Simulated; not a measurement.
# RbNbO3, a composed functional: a self-consistent calculation at fixed positions

Program: an electronic-structure code (development build), plane waves with its own PAW datasets. The cell is strained, with displaced atoms. It was generated, and needn't be a real material.

## Input

Lengths are in Å, energies in eV and positions fractional. Keys for the starting density, mixing and convergence are left out.

```yaml
crystal:
  lattice:
    - [4.098417, -0.023578, 0.04013]
    - [-0.023578, 4.17277, 0.039557]
    - [0.043198, 0.042581, 4.256105]
  atoms:
    - { symbol: Rb, position: [0.027136, 0.001439, 0.000506] }
    - { symbol: Nb, position: [0.478751, 0.480631, 0.524723], spin: 1.0 }
    - { symbol: O, position: [0.50778, 0.505898, 0.954105] }
    - { symbol: O, position: [0.493158, 0.98891, 0.455676] }
    - { symbol: O, position: [0.986508, 0.505426, 0.459478] }
kpoints:
  mp_grid: { grid: [3, 3, 3], shift: [0, 0, 0] }
magnetization:
  spin_polarized: true
scf:
  occupations: { method: fermi_dirac, width: 0.0765 }
hamiltonian:
  pseudopotentials: { kind: paw }
  xc: { exchange: pbe, correlation: pbe, exx: { coeff: 0.111 } }
basis:
  ecutwfc: 420
```

## Result

The hybrid ran on the mesh above. Its free energy and density were then corrected to a 5×4×4 mesh, by adding the change that a PBE run showed between the two meshes.

- Free energy: -9527.9138 eV per cell, -1905.5828 eV per atom (its zero depends on the PAW datasets)
- Valence electrons: 40
- k-points at the start of the run: 14
- Spin: collinear, with every site's spin moment under 0.01 μB

Electrons near each atom are the smooth valence density's integral over a sphere (radii in Å: Rb 1.40, Nb 1.40, O 0.95). The spheres may overlap, only waves up to 11 Å⁻¹ are summed, and the values aren't ionic charges.

| Atom | Electrons |
|---|---|
| Rb 1 | 7.54 |
| Nb 2 | 11.59 |
| O 3 | 5.72 |
| O 4 | 5.67 |
| O 5 | 5.69 |

Long-wave Fourier components of the smooth valence density, as the integral over the cell of the density times exp(-iG·r), in electrons:

| h k l | d, Å | Re | Im |
|---|---|---|---|
| 0 0 1 | 4.255 | -7.94 | 0.10 |
| 0 1 0 | 4.172 | -7.98 | -0.36 |
| 1 0 0 | 4.098 | -8.01 | -1.64 |
| 0 1 1 | 3.009 | 6.53 | -2.01 |
| 1 0 1 | 2.982 | 6.25 | -2.06 |
| 0 1 -1 | 2.950 | 5.98 | 2.89 |
| 1 -1 0 | 2.941 | 5.96 | -1.04 |
| 1 0 -1 | 2.922 | 5.86 | 2.40 |
| 1 1 0 | 2.906 | 5.63 | -0.20 |
| 1 1 1 | 2.432 | 8.75 | 2.37 |
| 1 -1 1 | 2.420 | 8.75 | 3.67 |
| 1 -1 -1 | 2.418 | 8.90 | -4.14 |
| 1 1 -1 | 2.369 | 9.01 | -5.25 |
| 0 0 2 | 2.127 | 14.5 | 3.90 |

This state isn't known to be the ground state.
